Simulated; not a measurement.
# Cu2AlZr, a composed functional: a self-consistent calculation at fixed positions

Program: an electronic-structure code (development build), plane waves with its own PAW datasets. The cell is a known structure type with other elements put in, at an estimated volume. It was generated, and needn't be a real material.

## Input

Lengths are in Å, energies in eV and positions fractional. Keys for the starting density, mixing and convergence are left out.

```yaml
crystal:
  lattice:
    - [0.0, 2.9983995, 2.9983995]
    - [2.9983995, 0.0, 2.9983995]
    - [2.9983995, 2.9983995, 0.0]
  atoms:
    - { symbol: Cu, position: [0.25, 0.25, 0.25] }
    - { symbol: Cu, position: [0.75, 0.75, 0.75] }
    - { symbol: Al, position: [0.0, 0.0, 0.0] }
    - { symbol: Zr, position: [0.5, 0.5, 0.5] }
kpoints:
  mp_grid: { grid: [5, 5, 5], shift: [0.0, 0.0, 0.0] }
magnetization:
  spin_polarized: false
scf:
  occupations: { method: fermi_dirac }
  lower_state_search: "off"
hamiltonian:
  pseudopotentials: { kind: paw }
  xc: { exchange: r2scan, correlation: pbesol }
basis:
  ecutwfc: 500
```

## Result

- Free energy: -18017.3662 eV per cell, -4504.3415 eV per atom (its zero depends on the PAW datasets)
- Energy extrapolated to zero smearing: -18017.3549 eV per cell
- Valence electrons: 53
- k-points at the start of the run: 10
- Spin: not polarised

Electrons near each atom are the smooth valence density's integral over a sphere (radii in Å: Cu 1.40, Al 1.40, Zr 1.40). The spheres may overlap, only waves up to 11 Å⁻¹ are summed, and the values aren't ionic charges.

| Atom | Electrons |
|---|---|
| Cu 1 | 19.08 |
| Cu 2 | 19.08 |
| Al 3 | 2.55 |
| Zr 4 | 10.43 |

Long-wave Fourier components of the smooth valence density, as its integral over the cell times exp(-iG·r), in electrons:

| h k l | d, Å | Re | Im |
|---|---|---|---|
| 0 0 1 | 3.462 | -6.02 | 0.00 |
| 0 1 0 | 3.462 | -6.02 | 0.00 |
| 1 0 0 | 3.462 | -6.02 | 0.00 |
| 1 1 1 | 3.462 | -6.02 | 0.00 |
| 0 1 1 | 2.998 | -22.8 | 0.00 |
| 1 0 1 | 2.998 | -22.8 | 0.00 |
| 1 1 0 | 2.998 | -22.8 | 0.00 |
| 0 1 -1 | 2.120 | 27.1 | 0.00 |
| 1 0 -1 | 2.120 | 27.1 | 0.00 |
| 1 1 2 | 2.120 | 27.1 | 0.00 |
| 1 -1 0 | 2.120 | 27.1 | 0.00 |
| 1 2 1 | 2.120 | 27.1 | 0.00 |
| 2 1 1 | 2.120 | 27.1 | 0.00 |
| 0 1 2 | 1.808 | -2.72 | 0.00 |

This state isn't known to be the ground state.
